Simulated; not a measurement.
# BaHSiMo, PBE: a self-consistent calculation at fixed positions

Program: an electronic-structure code (development build), plane waves with its own PAW datasets. The cell is a known structure type with other elements put in, then strained and with its atoms displaced. It was generated, and needn't be a real material.

## Input

Lengths are in Å, energies in eV and positions fractional. Keys for the starting density, mixing and convergence are left out.

```yaml
crystal:
  lattice:
    - [4.233419, -0.06074, -0.02431]
    - [-2.169312, 3.697229, 0.0472]
    - [-0.029785, 0.049581, 5.158636]
  atoms:
    - { symbol: Ba, position: [0.925411, 0.961918, 0.003341] }
    - { symbol: H, position: [0.705379, 0.374374, 0.857476] }
    - { symbol: Si, position: [0.347278, 0.661106, 0.463735] }
    - { symbol: Mo, position: [0.648807, 0.288029, 0.549973] }
kpoints:
  mp_grid: { grid: [5, 5, 4], shift: [0.0, 0.5, 0.0] }
magnetization:
  spin_polarized: false
scf:
  occupations: { method: fermi_dirac }
  lower_state_search: "off"
hamiltonian:
  pseudopotentials: { kind: paw }
  xc: pbe
basis:
  ecutwfc: 420
```

## Result

- Free energy: -11556.5424 eV per cell, -2889.1356 eV per atom (its zero depends on the PAW datasets)
- Energy extrapolated to zero smearing: -11556.4777 eV per cell
- Valence electrons: 29
- k-points at the start of the run: 51
- Spin: not polarised

Electrons near each atom are the smooth valence density's integral over a sphere (radii in Å: Ba 1.40, H 0.66, Si 1.40, Mo 1.40). The spheres may overlap, only waves up to 11 Å⁻¹ are summed, and the values aren't ionic charges.

| Atom | Electrons |
|---|---|
| Ba 1 | 7.44 |
| H 2 | 0.78 |
| Si 3 | 3.55 |
| Mo 4 | 12.84 |

Long-wave Fourier components of the smooth valence density, as its integral over the cell times exp(-iG·r), in electrons:

| h k l | d, Å | Re | Im |
|---|---|---|---|
| 0 0 1 | 5.158 | -6.20 | 3.48 |
| 1 -1 0 | 3.711 | -2.42 | -5.16 |
| 0 1 0 | 3.665 | 0.93 | -6.95 |
| 1 0 0 | 3.621 | -2.50 | 8.87 |
| 1 -1 -1 | 3.040 | 5.78 | 6.91 |
| 0 1 1 | 3.015 | 8.34 | 5.76 |
| 1 -1 1 | 2.985 | 10.8 | 3.13 |
| 1 0 -1 | 2.964 | 10.4 | -1.49 |
| 1 0 1 | 2.963 | 5.16 | -4.56 |
| 0 1 -1 | 2.961 | 2.25 | 7.50 |
| 0 0 2 | 2.579 | 8.05 | -2.89 |
| 1 -2 0 | 2.143 | 6.26 | -1.98 |
| 1 -1 -2 | 2.137 | 0.54 | -4.03 |
| 0 1 2 | 2.128 | -2.01 | -3.13 |

This state isn't known to be the ground state.
